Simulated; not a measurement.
# HgSnCu2Ag4, PBE +U: a self-consistent calculation at fixed positions

Program: an electronic-structure code (development build), plane waves with its own PAW datasets. The cell is a known structure type with other elements put in, at an estimated volume. It was generated, and needn't be a real material.

## Input

Lengths are in Å, energies in eV and positions fractional. Keys for the starting density, mixing and convergence are left out.

```yaml
crystal:
  lattice:
    - [0.0, 5.617525, 0.0]
    - [5.617525, 0.0, 0.0]
    - [2.808762, 2.808762, -5.466712]
  atoms:
    - { symbol: Hg, position: [0.0, 0.0, 0.0] }
    - { symbol: Sn, position: [0.5, 0.5, 0.0] }
    - { symbol: Cu, position: [0.25, 0.75, 0.5] }
    - { symbol: Cu, position: [0.75, 0.25, 0.5] }
    - { symbol: Ag, position: [0.60342, 0.60342, 0.27356] }
    - { symbol: Ag, position: [0.39658, 0.87698, 0.72644] }
    - { symbol: Ag, position: [0.12302, 0.12302, 0.27356] }
    - { symbol: Ag, position: [0.87698, 0.39658, 0.72644] }
kpoints:
  mp_grid: { grid: [4, 4, 4], shift: [0.0, 0.0, 0.5] }
magnetization:
  spin_polarized: false
scf:
  occupations: { method: cold, width: 0.0201 }
  lower_state_search: "off"
hamiltonian:
  pseudopotentials: { kind: paw }
  xc: pbe
  hubbard:
    projectors: all-electron-ortho-atomic
    sites: [{ species: Cu, l: d, u_eff: 3.42 }]
basis:
  ecutwfc: 420
```

## Result

- Free energy: -63442.2176 eV per cell, -7930.2772 eV per atom (its zero depends on the PAW datasets)
- Energy extrapolated to zero smearing: -63442.2171 eV per cell
- Valence electrons: 148
- k-points at the start of the run: 11
- Spin: not polarised

Electrons near each atom are the smooth valence density's integral over a sphere (radii in Å: Hg 1.40, Sn 1.40, Cu 1.40, Ag 1.40). The spheres may overlap, only waves up to 11 Å⁻¹ are summed, and the values aren't ionic charges.

| Atom | Electrons |
|---|---|
| Hg 1 | 18.74 |
| Sn 2 | 12.60 |
| Cu 3 | 18.83 |
| Cu 4 | 18.83 |
| Ag 5 | 18.33 |
| Ag 6 | 18.33 |
| Ag 7 | 18.33 |
| Ag 8 | 18.33 |

Eigenvalues of the Hubbard occupation matrices (for one spin):

- Cu 3 3d: 0.99 0.99 0.99 0.99 0.99
- Cu 4 3d: 0.99 0.99 0.99 0.99 0.99

Long-wave Fourier components of the smooth valence density, as its integral over the cell times exp(-iG·r), in electrons:

| h k l | d, Å | Re | Im |
|---|---|---|---|
| 0 0 1 | 5.467 | -15.9 | 0.00 |
| 0 1 1 | 4.997 | 2.84 | 0.00 |
| 1 0 1 | 4.997 | 2.84 | 0.00 |
| 0 1 0 | 4.997 | 2.84 | 0.00 |
| 1 0 0 | 4.997 | 2.84 | 0.00 |
| 1 -1 0 | 3.972 | -7.16 | 0.00 |
| 1 1 1 | 3.972 | -7.16 | 0.00 |
| 1 1 2 | 3.213 | 51.7 | 52.0 |
| 1 -1 1 | 3.213 | 51.7 | -52.0 |
| 1 -1 -1 | 3.213 | 51.7 | 52.0 |
| 1 1 0 | 3.213 | 51.7 | -52.0 |
| 1 0 2 | 3.057 | 7.16 | 0.00 |
| 0 1 2 | 3.057 | 7.16 | 0.00 |
| 0 1 -1 | 3.057 | 7.16 | 0.00 |

This state isn't known to be the ground state.
